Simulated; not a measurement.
# CuCoP2O7, r2SCAN +U: a self-consistent calculation at fixed positions

Program: an electronic-structure code (development build), plane waves with its own PAW datasets. The cell matches entry 4030618 of the Crystallography Open Database, at 0.962 times its volume per atom.

## Input

Lengths are in Å, energies in eV and positions fractional. Keys for the starting density, mixing and convergence are left out.

```yaml
crystal:
  lattice:
    - [6.82424203, 0.0, 0.0]
    - [5.13586413, 4.10284844, 0.0]
    - [-4.24497078, 2.0517056, 4.07967643]
  atoms:
    - { symbol: Cu, position: [0.1731, 0.7462, 0.4502], spin: 1.0 }
    - { symbol: Co, position: [0.9221, 0.3688, 0.1959], spin: 3.0 }
    - { symbol: P, position: [0.14, 0.263, 0.828] }
    - { symbol: P, position: [0.962, 0.847, 0.828] }
    - { symbol: O, position: [0.852, 0.397, 0.847] }
    - { symbol: O, position: [0.007, 0.258, 0.526] }
    - { symbol: O, position: [0.63, 0.91, 0.123] }
    - { symbol: O, position: [0.905, 0.628, 0.683] }
    - { symbol: O, position: [0.288, 0.707, 0.841] }
    - { symbol: O, position: [0.492, 0.167, 0.529] }
    - { symbol: O, position: [0.058, 0.915, 0.118] }
  symmetry: { detect: false, time_reversal: true }
kpoints:
  mp_grid: { grid: [6, 5, 5], shift: [0.5, 0.0, 0.0] }
magnetization:
  spin_polarized: true
scf:
  occupations: { method: fermi_dirac }
  lower_state_search: "off"
hamiltonian:
  pseudopotentials: { kind: paw }
  xc: r2scan
  hubbard:
    projectors: all-electron-ortho-atomic
    sites:
      - { species: Co, l: d, u_eff: 4.58 }
      - { species: Cu, l: d, u_eff: 5.88 }
      - { species: O, l: p, u_eff: 3.39 }
basis:
  ecutwfc: 500
```

## Result

- Free energy: -17251.4652 eV per cell, -1568.3150 eV per atom (its zero depends on the PAW datasets)
- Energy extrapolated to zero smearing: -17251.4652 eV per cell
- Valence electrons: 88
- k-points at the start of the run: 75
- Spin: collinear
- Total spin moment of the cell: about 4.0 μB

Electrons near each atom are the smooth valence density's integral over a sphere (radii in Å: Cu 1.40, Co 1.39, P 1.39, O 0.95). The spheres may overlap, only waves up to 11 Å⁻¹ are summed, and the values aren't ionic charges. The spin moments are the program's own, from other spheres that don't overlap.

| Atom | Electrons | Spin moment, μB |
|---|---|---|
| Cu 1 | 18.35 | 0.86 |
| Co 2 | 16.70 | 2.60 |
| P 3 | 10.58 | 0.00 |
| P 4 | 10.18 | 0.00 |
| O 5 | 6.09 | 0.04 |
| O 6 | 6.14 | 0.02 |
| O 7 | 6.00 | 0.04 |
| O 8 | 6.08 | 0.00 |
| O 9 | 6.02 | 0.05 |
| O 10 | 6.13 | 0.02 |
| O 11 | 6.01 | 0.04 |

Long-wave Fourier components of the smooth valence density, as its integral over the cell times exp(-iG·r), in electrons:

| h k l | d, Å | Re | Im |
|---|---|---|---|
| 1 1 0 | 4.998 | 6.24 | -7.87 |
| 1 1 -1 | 4.986 | -0.02 | -10.0 |
| 1 0 -1 | 4.259 | -3.37 | 21.3 |
| 0 0 1 | 4.080 | -7.42 | -5.66 |
| 0 1 1 | 3.666 | -3.63 | -8.97 |
| 0 1 0 | 3.665 | -6.36 | 6.33 |
| 2 2 -1 | 3.155 | -9.41 | -9.11 |
| 1 2 0 | 2.963 | -20.3 | 35.4 |
| 1 0 0 | 2.949 | 26.1 | -4.49 |
| 1 0 -2 | 2.944 | -22.5 | -12.5 |
| 2 1 -1 | 2.938 | 4.73 | 18.7 |
| 2 1 -2 | 2.933 | 18.9 | -4.66 |
| 1 1 1 | 2.500 | -10.7 | -12.2 |
| 2 2 0 | 2.499 | 1.99 | 13.3 |

This state isn't known to be the ground state.
